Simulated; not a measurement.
# Ir2Ti2, HSE06: a self-consistent calculation at fixed positions

Program: an electronic-structure code (development build), plane waves with its own PAW datasets. The cell is a known structure type with other elements put in, at an estimated volume. It was generated, and needn't be a real material.

## Input

Lengths are in Å, energies in eV and positions fractional. Keys for the starting density, mixing and convergence are left out.

```yaml
crystal:
  lattice:
    - [3.979686, 0.0, 0.0]
    - [0.0, 3.979686, 0.0]
    - [0.0, 0.0, 3.81185]
  atoms:
    - { symbol: Ir, position: [0.5, 0.5, 0.0], spin: 1.0 }
    - { symbol: Ir, position: [0.0, 0.0, 0.0], spin: -1.0 }
    - { symbol: Ti, position: [0.0, 0.5, 0.5], spin: 1.0 }
    - { symbol: Ti, position: [0.5, 0.0, 0.5], spin: -1.0 }
kpoints:
  mp_grid: { grid: [3, 3, 3], shift: [0, 0, 0] }
magnetization:
  spin_polarized: true
scf:
  occupations: { method: fermi_dirac }
hamiltonian:
  pseudopotentials: { kind: paw }
  xc: hse06
basis:
  ecutwfc: 420
```

## Result

The hybrid ran on the mesh above. Its free energy and density were then corrected to a 5×5×5 mesh, by adding the change that a PBE run showed between the two meshes.

- Free energy: -28875.4877 eV per cell, -7218.8719 eV per atom (its zero depends on the PAW datasets)
- Valence electrons: 58
- k-points at the start of the run: 8
- Spin: collinear
- Total spin moment of the cell: about 0.0 μB

Electrons near each atom are the smooth valence density's integral over a sphere (radii in Å: Ir 1.40, Ti 1.40). The spheres may overlap, only waves up to 11 Å⁻¹ are summed, and the values aren't ionic charges. The spin moments are the program's own, from other spheres that don't overlap.

| Atom | Electrons | Spin moment, μB |
|---|---|---|
| Ir 1 | 16.15 | 0.07 |
| Ir 2 | 16.15 | -0.07 |
| Ti 3 | 11.05 | 0.00 |
| Ti 4 | 11.05 | 0.00 |

Long-wave Fourier components of the smooth valence density, as its integral over the cell times exp(-iG·r), in electrons:

| h k l | d, Å | Re | Im |
|---|---|---|---|
| 0 0 1 | 3.812 | 7.15 | 0.00 |
| 1 1 0 | 2.814 | 4.96 | 0.00 |
| 1 -1 0 | 2.814 | 4.96 | 0.00 |
| 1 1 1 | 2.264 | 24.8 | 0.00 |
| 1 1 -1 | 2.264 | 24.8 | 0.00 |
| 1 -1 1 | 2.264 | 24.8 | 0.00 |
| 1 -1 -1 | 2.264 | 24.8 | 0.00 |
| 0 2 0 | 1.990 | 20.6 | 0.00 |
| 2 0 0 | 1.990 | 20.6 | 0.00 |
| 0 0 2 | 1.906 | 18.9 | 0.00 |
| 0 2 1 | 1.764 | 0.70 | 0.00 |
| 0 2 -1 | 1.764 | 0.70 | 0.00 |
| 2 0 1 | 1.764 | 0.70 | 0.00 |
| 2 0 -1 | 1.764 | 0.70 | 0.00 |

This state isn't known to be the ground state.
